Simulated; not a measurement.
# Co4N2, PBE with spin-orbit coupling: a self-consistent calculation at fixed positions

Program: an electronic-structure code (development build), plane waves with its own PAW datasets. The cell matches entry 1528414 of the Crystallography Open Database, at 0.971 times its volume per atom.

## Input

Lengths are in Å, energies in eV and positions fractional. Keys for the starting density, mixing and convergence are left out.

```yaml
crystal:
  lattice:
    - [2.825513, 0.0, 0.0]
    - [0.0, 4.560428, 0.0]
    - [0.0, 0.0, 4.301691]
  atoms:
    - { symbol: Co, position: [0.0, 0.325, 0.261], spin: 3, spin_axis: [0.0, 0.0, 1.0] }
    - { symbol: Co, position: [0.5, 0.175, 0.761], spin: 3, spin_axis: [0.0, 0.0, 1.0] }
    - { symbol: Co, position: [0.0, 0.675, 0.739], spin: 3, spin_axis: [0.0, 0.0, 1.0] }
    - { symbol: Co, position: [0.5, 0.825, 0.239], spin: 3, spin_axis: [0.0, 0.0, 1.0] }
    - { symbol: "N", position: [0.0, 0.0, 0.0] }
    - { symbol: "N", position: [0.5, 0.5, 0.5] }
kpoints:
  mp_grid: { grid: [6, 4, 4], shift: [0.0, 0.5, 0.5] }
magnetization:
  noncollinear: true
  spin_orbit: true
scf:
  occupations: { method: fermi_dirac }
hamiltonian:
  pseudopotentials: { kind: paw_fr }
  xc: pbe
basis:
  ecutwfc: 420
```

## Result

- Free energy: -21273.1689 eV per cell, -3545.5282 eV per atom (its zero depends on the PAW datasets)
- Energy extrapolated to zero smearing: -21273.0757 eV per cell
- Valence electrons: 78
- k-points at the start of the run: 16
- Spin: spinor wavefunctions, with every site's spin moment under 0.01 μB

Electrons near each atom are the smooth valence density's integral over a sphere (radii in Å: Co 1.39, N 1.02). The spheres may overlap, only waves up to 11 Å⁻¹ are summed, and the values aren't ionic charges.

| Atom | Electrons |
|---|---|
| Co 1 | 17.53 |
| Co 2 | 17.53 |
| Co 3 | 17.53 |
| Co 4 | 17.53 |
| N 5 | 5.16 |
| N 6 | 5.16 |

Long-wave Fourier components of the smooth valence density, as its integral over the cell times exp(-iG·r), in electrons:

| h k l | d, Å | Re | Im |
|---|---|---|---|
| 0 1 1 | 3.129 | 8.28 | 0.00 |
| 0 1 -1 | 3.129 | 8.28 | 0.00 |
| 1 1 0 | 2.402 | -14.7 | 0.00 |
| 1 -1 0 | 2.402 | -14.7 | 0.00 |
| 1 0 1 | 2.362 | 2.20 | 0.00 |
| 1 0 -1 | 2.362 | 2.20 | 0.00 |
| 0 2 0 | 2.280 | -20.0 | 0.00 |
| 0 0 2 | 2.151 | -35.6 | 0.00 |
| 1 1 1 | 2.097 | -35.5 | 0.00 |
| 1 1 -1 | 2.097 | 35.5 | 0.00 |
| 1 -1 1 | 2.097 | 35.5 | 0.00 |
| 1 -1 -1 | 2.097 | -35.5 | 0.00 |
| 0 2 1 | 2.015 | 31.1 | 0.00 |
| 0 2 -1 | 2.015 | -31.1 | 0.00 |

This state isn't known to be the ground state.
